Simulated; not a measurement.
# IAs4O6K, PBE: a self-consistent calculation at fixed positions

Program: an electronic-structure code (development build), plane waves with its own PAW datasets. The cell is a slab in vacuum. It was generated, and needn't be a real material.

## Input

Lengths are in Å, energies in eV and positions fractional. Keys for the starting density, mixing and convergence are left out.

```yaml
crystal:
  lattice:
    - [5.268574, 0.0, 0.0]
    - [2.674869, 10.212784, 0.0]
    - [0.0, 0.0, 15.247213]
  atoms:
    - { symbol: I, position: [0.367233, 0.201419, 0.255731] }
    - { symbol: As, position: [0.54447, 0.865581, 0.133712] }
    - { symbol: As, position: [0.975329, 0.948443, 0.222142] }
    - { symbol: As, position: [0.3449, 0.223998, 0.017403] }
    - { symbol: As, position: [0.822443, 0.31054, 0.110267] }
    - { symbol: O, position: [0.826663, 0.835177, 0.197772] }
    - { symbol: O, position: [0.626381, 0.724951, 0.065161] }
    - { symbol: O, position: [0.327738, 0.823953, 0.207861] }
    - { symbol: O, position: [0.032387, 0.331263, 0.029071] }
    - { symbol: O, position: [0.738677, 0.434199, 0.170254] }
    - { symbol: O, position: [0.570216, 0.317565, 0.044827] }
    - { symbol: K, position: [0.188708, 0.598562, 0.122452] }
kpoints:
  mp_grid: { grid: [4, 2, 1], shift: [0.5, 0.5, 0.0] }
magnetization:
  spin_polarized: false
scf:
  occupations: { method: methfessel_paxton, width: 0.0182 }
  lower_state_search: "off"
hamiltonian:
  pseudopotentials: { kind: paw }
  xc: pbe
basis:
  ecutwfc: 420
```

## Result

- Free energy: -31873.1640 eV per cell, -2656.0970 eV per atom (its zero depends on the PAW datasets)
- Energy extrapolated to zero smearing: -31873.1640 eV per cell
- Valence electrons: 122
- k-points at the start of the run: 4
- Spin: not polarised

Electrons near each atom are the smooth valence density's integral over a sphere (radii in Å: I 1.40, As 1.40, O 0.95, K 1.40). The spheres may overlap, only waves up to 11 Å⁻¹ are summed, and the values aren't ionic charges.

| Atom | Electrons |
|---|---|
| I 1 | 15.01 |
| As 2 | 15.51 |
| As 3 | 14.66 |
| As 4 | 14.64 |
| As 5 | 16.68 |
| O 6 | 5.95 |
| O 7 | 5.59 |
| O 8 | 5.71 |
| O 9 | 5.85 |
| O 10 | 5.83 |
| O 11 | 5.91 |
| K 12 | 7.78 |

Long-wave Fourier components of the smooth valence density, as the integral over the cell of the density times exp(-iG·r), in electrons:

| h k l | d, Å | Re | Im |
|---|---|---|---|
| 0 0 1 | 15.247 | 67.2 | -80.8 |
| 0 1 0 | 10.213 | 11.9 | -19.3 |
| 0 1 1 | 8.485 | -6.99 | -30.8 |
| 0 1 -1 | 8.485 | -3.06 | 1.31 |
| 0 0 2 | 7.624 | -12.2 | -62.5 |
| 0 1 2 | 6.109 | -17.9 | -15.6 |
| 0 1 -2 | 6.109 | -27.7 | -19.4 |
| 1 1 0 | 5.106 | -13.4 | -2.54 |
| 0 2 0 | 5.106 | -35.5 | 30.1 |
| 1 0 0 | 5.097 | -12.2 | 0.37 |
| 0 0 3 | 5.082 | -17.8 | -7.67 |
| 1 1 1 | 4.842 | -9.97 | -5.18 |
| 1 1 -1 | 4.842 | -9.57 | -10.0 |
| 0 2 1 | 4.842 | -4.25 | 32.9 |

This state isn't known to be the ground state.
